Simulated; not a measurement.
# In4Ag8Tm4, PBE: a self-consistent calculation at fixed positions

Program: an electronic-structure code (development build), plane waves with its own PAW datasets. The cell is strained, with displaced atoms. It was generated, and needn't be a real material.

## Input

Lengths are in Å, energies in eV and positions fractional. Keys for the starting density, mixing and convergence are left out.

```yaml
crystal:
  lattice:
    - [-3.471022, 7.08971, 3.583251]
    - [3.515778, -3.534376, 7.190301]
    - [3.514381, 3.559823, 0.013422]
  atoms:
    - { symbol: In, position: [0.00344, 0.999988, 0.008525] }
    - { symbol: In, position: [0.993835, 0.496195, 0.503774] }
    - { symbol: In, position: [0.488373, 0.747496, 0.775281] }
    - { symbol: In, position: [0.509662, 0.25376, 0.247587] }
    - { symbol: Ag, position: [0.128859, 0.182322, 0.43456] }
    - { symbol: Ag, position: [0.120568, 0.695439, 0.94429] }
    - { symbol: Ag, position: [0.61976, 0.947495, 0.207323] }
    - { symbol: Ag, position: [0.625244, 0.425607, 0.686282] }
    - { symbol: Ag, position: [0.37263, 0.555674, 0.312088] }
    - { symbol: Ag, position: [0.386952, 0.082113, 0.812816] }
    - { symbol: Ag, position: [0.87406, 0.315417, 0.070571] }
    - { symbol: Ag, position: [0.883595, 0.810371, 0.547806] }
    - { symbol: Tm, position: [0.252287, 0.374457, 0.872356] }
    - { symbol: Tm, position: [0.249424, 0.875257, 0.3686] }
    - { symbol: Tm, position: [0.758855, 0.127717, 0.633869] }
    - { symbol: Tm, position: [0.75595, 0.623679, 0.141692] }
kpoints:
  mp_grid: { grid: [3, 2, 4], shift: [0.0, 0.5, 0.5] }
magnetization:
  spin_polarized: false
scf:
  occupations: { method: fermi_dirac }
  lower_state_search: "off"
hamiltonian:
  pseudopotentials: { kind: paw }
  xc: pbe
basis:
  ecutwfc: 420
```

## Result

- Free energy: -134766.5319 eV per cell, -8422.9082 eV per atom (its zero depends on the PAW datasets)
- Energy extrapolated to zero smearing: -134765.6767 eV per cell
- Valence electrons: 296
- k-points at the start of the run: 12
- Spin: not polarised

Electrons near each atom are the smooth valence density's integral over a sphere (radii in Å: In 1.40, Ag 1.40, Tm 1.40). The spheres may overlap, only waves up to 11 Å⁻¹ are summed, and the values aren't ionic charges.

| Atom | Electrons |
|---|---|
| In 1 | 11.42 |
| In 2 | 11.42 |
| In 3 | 11.40 |
| In 4 | 11.46 |
| Ag 5 | 18.08 |
| Ag 6 | 18.09 |
| Ag 7 | 18.07 |
| Ag 8 | 18.09 |
| Ag 9 | 18.08 |
| Ag 10 | 18.07 |
| Ag 11 | 18.10 |
| Ag 12 | 18.07 |
| Tm 13 | 20.86 |
| Tm 14 | 20.85 |
| Tm 15 | 20.87 |
| Tm 16 | 20.85 |

Long-wave Fourier components of the smooth valence density, as its integral over the cell times exp(-iG·r), in electrons:

| h k l | d, Å | Re | Im |
|---|---|---|---|
| 0 1 0 | 8.639 | -0.23 | -4.96 |
| 1 0 0 | 8.161 | 1.33 | -0.17 |
| 1 -1 0 | 6.465 | -2.08 | -6.09 |
| 1 1 0 | 5.513 | 2.84 | 4.25 |
| 1 0 1 | 4.801 | -0.18 | -4.52 |
| 0 0 1 | 4.764 | -1.03 | -5.12 |
| 0 2 0 | 4.320 | -3.13 | -0.12 |
| 1 -1 1 | 4.283 | -4.11 | -0.13 |
| 0 1 1 | 4.254 | 4.74 | -0.95 |
| 1 1 1 | 4.115 | -35.6 | 2.37 |
| 1 -2 0 | 4.095 | -34.9 | 1.40 |
| 0 1 -1 | 4.094 | -39.2 | 0.58 |
| 2 0 0 | 4.080 | -30.9 | 4.15 |
| 2 -1 0 | 3.938 | 4.24 | -6.96 |

This state isn't known to be the ground state.
